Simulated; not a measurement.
# TeNi, r2SCANh: a self-consistent calculation at fixed positions

Program: an electronic-structure code (development build), plane waves with its own PAW datasets. The cell is a known structure type with other elements put in, then strained and with its atoms displaced. It was generated, and needn't be a real material.

## Input

Lengths are in Å, energies in eV and positions fractional. Keys for the starting density, mixing and convergence are left out.

```yaml
crystal:
  lattice:
    - [3.346338, 0.02015, 0.003942]
    - [0.02015, 3.481582, 0.038384]
    - [0.003942, 0.038384, 3.587521]
  atoms:
    - { symbol: Te, position: [0.050323, 0.045424, 0.08047] }
    - { symbol: Ni, position: [0.47531, 0.524755, 0.509024] }
kpoints:
  mp_grid: { grid: [4, 3, 3], shift: [0, 0, 0] }
magnetization:
  spin_polarized: false
scf:
  occupations: { method: cold, width: 0.0561 }
hamiltonian:
  pseudopotentials: { kind: paw }
  xc: r2scanh
basis:
  ecutwfc: 500
```

## Result

The hybrid ran on the mesh above. Its free energy and density were then corrected to a 5×5×5 mesh, by adding the change that an r2SCAN run showed between the two meshes.

- Free energy: -12837.9019 eV per cell, -6418.9509 eV per atom (its zero depends on the PAW datasets)
- Valence electrons: 34
- k-points at the start of the run: 19
- Spin: not polarised

Electrons near each atom are the smooth valence density's integral over a sphere (radii in Å: Te 1.40, Ni 1.38). The spheres may overlap, only waves up to 11 Å⁻¹ are summed, and the values aren't ionic charges.

| Atom | Electrons |
|---|---|
| Te 1 | 13.99 |
| Ni 2 | 17.26 |

Long-wave Fourier components of the smooth valence density, as the integral over the cell of the density times exp(-iG·r), in electrons:

| h k l | d, Å | Re | Im |
|---|---|---|---|
| 0 0 1 | 3.587 | -5.30 | -4.40 |
| 0 1 0 | 3.481 | -4.28 | -0.72 |
| 1 0 0 | 3.346 | -4.44 | -5.43 |
| 0 1 1 | 2.526 | 17.8 | -8.19 |
| 0 1 -1 | 2.471 | 19.8 | 0.44 |
| 1 0 1 | 2.449 | 17.4 | -4.31 |
| 1 0 -1 | 2.444 | 19.4 | 4.00 |
| 1 1 0 | 2.427 | 18.4 | -4.24 |
| 1 -1 0 | 2.398 | 18.9 | 3.49 |
| 1 1 1 | 2.026 | -7.94 | -4.84 |
| 1 -1 -1 | 2.006 | -4.55 | -1.07 |
| 1 1 -1 | 1.994 | -4.60 | -1.16 |
| 1 -1 1 | 1.981 | -5.07 | -5.65 |
| 0 0 2 | 1.793 | 12.3 | -5.40 |

This state isn't known to be the ground state. Spin polarisation was switched off, and a magnetic state may lie much lower.
